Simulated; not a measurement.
# KH, HSE06: a self-consistent calculation at fixed positions

Program: an electronic-structure code (development build), plane waves with its own PAW datasets. The cell is a known structure type with other elements put in, then strained and with its atoms displaced. It was generated, and needn't be a real material.

## Input

Lengths are in Å, energies in eV and positions fractional. Keys for the starting density, mixing and convergence are left out.

```yaml
crystal:
  lattice:
    - [0.050853, 2.935878, 3.044332]
    - [2.84354, 0.090665, 3.00452]
    - [2.828248, 2.880773, 0.105958]
  atoms:
    - { symbol: K, position: [0.988712, 0.008079, 0.989508] }
    - { symbol: H, position: [0.505988, 0.498679, 0.46789] }
kpoints:
  mp_grid: { grid: [3, 3, 3], shift: [0, 0, 0] }
magnetization:
  spin_polarized: false
scf:
  occupations: { method: fermi_dirac }
hamiltonian:
  pseudopotentials: { kind: paw }
  xc: hse06
basis:
  ecutwfc: 420
```

## Result

The hybrid ran on the mesh above. Its free energy and density were then corrected to a 5×6×6 mesh, by adding the change that a PBE run showed between the two meshes.

- Free energy: -1554.9841 eV per cell, -777.4920 eV per atom (its zero depends on the PAW datasets)
- Valence electrons: 10
- k-points at the start of the run: 14
- Spin: not polarised

Electrons near each atom are the smooth valence density's integral over a sphere (radii in Å: K 1.40, H 0.66). The spheres may overlap, only waves up to 11 Å⁻¹ are summed, and the values aren't ionic charges.

| Atom | Electrons |
|---|---|
| K 1 | 7.82 |
| H 2 | 0.60 |

Long-wave Fourier components of the smooth valence density, as its integral over the cell times exp(-iG·r), in electrons:

| h k l | d, Å | Re | Im |
|---|---|---|---|
| 1 1 1 | 3.418 | 4.66 | 0.32 |
| 1 0 0 | 3.338 | 4.58 | 0.42 |
| 0 1 0 | 3.281 | 4.53 | -0.28 |
| 0 0 1 | 3.259 | 4.53 | 0.18 |
| 1 1 0 | 2.968 | 5.87 | 0.08 |
| 1 0 1 | 2.860 | 5.61 | 0.80 |
| 0 1 1 | 2.810 | 5.55 | 0.24 |
| 2 1 1 | 2.113 | 3.69 | 0.57 |
| 1 2 1 | 2.064 | 3.57 | 0.20 |
| 1 0 -1 | 2.018 | 3.42 | -0.09 |
| 1 1 2 | 2.016 | 3.37 | 0.62 |
| 0 1 -1 | 2.010 | 3.38 | -0.43 |
| 1 -1 0 | 1.993 | 3.33 | 0.33 |
| 2 2 1 | 1.813 | 2.05 | 0.21 |

This state isn't known to be the ground state.
